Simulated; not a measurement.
# YbGe2Re2, a composed functional: a self-consistent calculation at fixed positions

Program: an electronic-structure code (development build), plane waves with its own PAW datasets. The cell is a known structure type with other elements put in, then strained and with its atoms displaced. It was generated, and needn't be a real material.

## Input

Lengths are in Å, energies in eV and positions fractional. Keys for the starting density, mixing and convergence are left out.

```yaml
crystal:
  lattice:
    - [2.038287, 3.509336, 0.000518]
    - [-2.023, 3.50051, 0.022967]
    - [-0.037898, 0.022891, 6.84304]
  atoms:
    - { symbol: Yb, position: [0.974939, 0.026288, 0.986816] }
    - { symbol: Ge, position: [0.337207, 0.338945, 0.755304] }
    - { symbol: Ge, position: [0.653306, 0.669239, 0.263454] }
    - { symbol: Re, position: [0.3489, 0.29119, 0.365706] }
    - { symbol: Re, position: [0.722773, 0.606779, 0.612289] }
kpoints:
  mp_grid: { grid: [5, 5, 3], shift: [0.0, 0.0, 0.0] }
magnetization:
  spin_polarized: false
scf:
  occupations: { method: fermi_dirac, width: 0.0961 }
  lower_state_search: standard
hamiltonian:
  pseudopotentials: { kind: paw }
  xc: { exchange: r2scan, correlation: pbe }
basis:
  ecutwfc: 500
```

## Result

- Free energy: -44164.5731 eV per cell, -8832.9146 eV per atom (its zero depends on the PAW datasets)
- Energy extrapolated to zero smearing: -44164.4761 eV per cell
- Valence electrons: 82
- k-points at the start of the run: 38
- Spin: not polarised

Electrons near each atom are the smooth valence density's integral over a sphere (radii in Å: Yb 1.40, Ge 1.40, Re 1.40). The spheres may overlap, only waves up to 11 Å⁻¹ are summed, and the values aren't ionic charges.

| Atom | Electrons |
|---|---|
| Yb 1 | 22.03 |
| Ge 2 | 13.50 |
| Ge 3 | 13.74 |
| Re 4 | 13.70 |
| Re 5 | 13.69 |

Long-wave Fourier components of the smooth valence density, as its integral over the cell times exp(-iG·r), in electrons:

| h k l | d, Å | Re | Im |
|---|---|---|---|
| 0 0 1 | 6.843 | 2.33 | 0.55 |
| 1 0 0 | 3.521 | -1.10 | 4.13 |
| 0 1 0 | 3.507 | -3.07 | -6.01 |
| 1 1 0 | 3.505 | -2.22 | -1.20 |
| 0 0 2 | 3.421 | -2.93 | 5.41 |
| 1 0 -1 | 3.139 | 15.7 | -4.85 |
| 0 1 1 | 3.138 | 31.0 | -4.19 |
| 1 1 1 | 3.128 | 15.8 | 5.03 |
| 1 0 1 | 3.123 | 26.9 | 4.52 |
| 1 1 -1 | 3.111 | 31.6 | -0.46 |
| 0 1 -1 | 3.105 | 15.6 | -0.56 |
| 0 1 2 | 2.465 | 31.7 | 3.59 |
| 1 0 -2 | 2.461 | 13.3 | 5.61 |
| 1 1 2 | 2.457 | 12.2 | -1.16 |

This state isn't known to be the ground state.
